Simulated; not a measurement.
# Pr2Ag4Si4, PBE: a self-consistent calculation at fixed positions

Program: an electronic-structure code (development build), plane waves with its own PAW datasets. The cell is strained, with displaced atoms. It was generated, and needn't be a real material.

## Input

Lengths are in Å, energies in eV and positions fractional. Keys for the starting density, mixing and convergence are left out.

```yaml
crystal:
  lattice:
    - [-2.127666, 1.942408, 5.320978]
    - [4.302501, 0.181569, -0.053294]
    - [0.363138, 8.134151, -0.000548]
  atoms:
    - { symbol: Pr, position: [0.989046, 0.955121, 0.008825] }
    - { symbol: Pr, position: [0.026488, 0.99712, 0.471306] }
    - { symbol: Ag, position: [0.514349, 0.309567, 0.637155] }
    - { symbol: Ag, position: [0.514964, 0.279102, 0.148931] }
    - { symbol: Ag, position: [0.498202, 0.747291, 0.880605] }
    - { symbol: Ag, position: [0.527134, 0.747075, 0.353663] }
    - { symbol: Si, position: [0.740509, 0.456908, 0.299478] }
    - { symbol: Si, position: [0.758371, 0.321884, 0.798101] }
    - { symbol: Si, position: [0.302104, 0.740225, 0.135103] }
    - { symbol: Si, position: [0.224882, 0.627584, 0.702807] }
kpoints:
  mp_grid: { grid: [4, 5, 3], shift: [0.0, 0.0, 0.5] }
magnetization:
  spin_polarized: false
scf:
  occupations: { method: fermi_dirac }
  lower_state_search: "off"
hamiltonian:
  pseudopotentials: { kind: paw }
  xc: pbe
basis:
  ecutwfc: 420
```

## Result

- Free energy: -46771.8522 eV per cell, -4677.1852 eV per atom (its zero depends on the PAW datasets)
- Energy extrapolated to zero smearing: -46771.4036 eV per cell
- Valence electrons: 118
- k-points at the start of the run: 31
- Spin: not polarised

Electrons near each atom are the smooth valence density's integral over a sphere (radii in Å: Pr 1.40, Ag 1.40, Si 1.40). The spheres may overlap, only waves up to 11 Å⁻¹ are summed, and the values aren't ionic charges.

| Atom | Electrons |
|---|---|
| Pr 1 | 10.53 |
| Pr 2 | 10.39 |
| Ag 3 | 18.41 |
| Ag 4 | 18.70 |
| Ag 5 | 18.67 |
| Ag 6 | 18.57 |
| Si 7 | 4.37 |
| Si 8 | 3.66 |
| Si 9 | 4.16 |
| Si 10 | 3.40 |

Long-wave Fourier components of the smooth valence density, as its integral over the cell times exp(-iG·r), in electrons:

| h k l | d, Å | Re | Im |
|---|---|---|---|
| 0 0 1 | 7.571 | 2.55 | -4.76 |
| 1 0 1 | 5.328 | 1.32 | 0.96 |
| 1 0 0 | 5.293 | -46.7 | 4.89 |
| 1 -1 0 | 4.010 | 17.9 | -3.68 |
| 0 1 0 | 3.941 | 2.23 | 4.74 |
| 0 1 1 | 3.854 | 4.27 | 0.85 |
| 1 0 2 | 3.789 | 19.3 | -1.23 |
| 0 0 2 | 3.785 | 0.18 | 1.27 |
| 1 0 -1 | 3.752 | -3.69 | -1.91 |
| 1 -1 1 | 3.623 | -5.71 | -0.36 |
| 1 -1 -1 | 3.470 | -2.89 | 5.41 |
| 0 1 -1 | 3.222 | 0.53 | 7.21 |
| 0 1 2 | 3.083 | -32.1 | 12.5 |
| 1 1 1 | 2.851 | -1.26 | 2.87 |

This state isn't known to be the ground state.
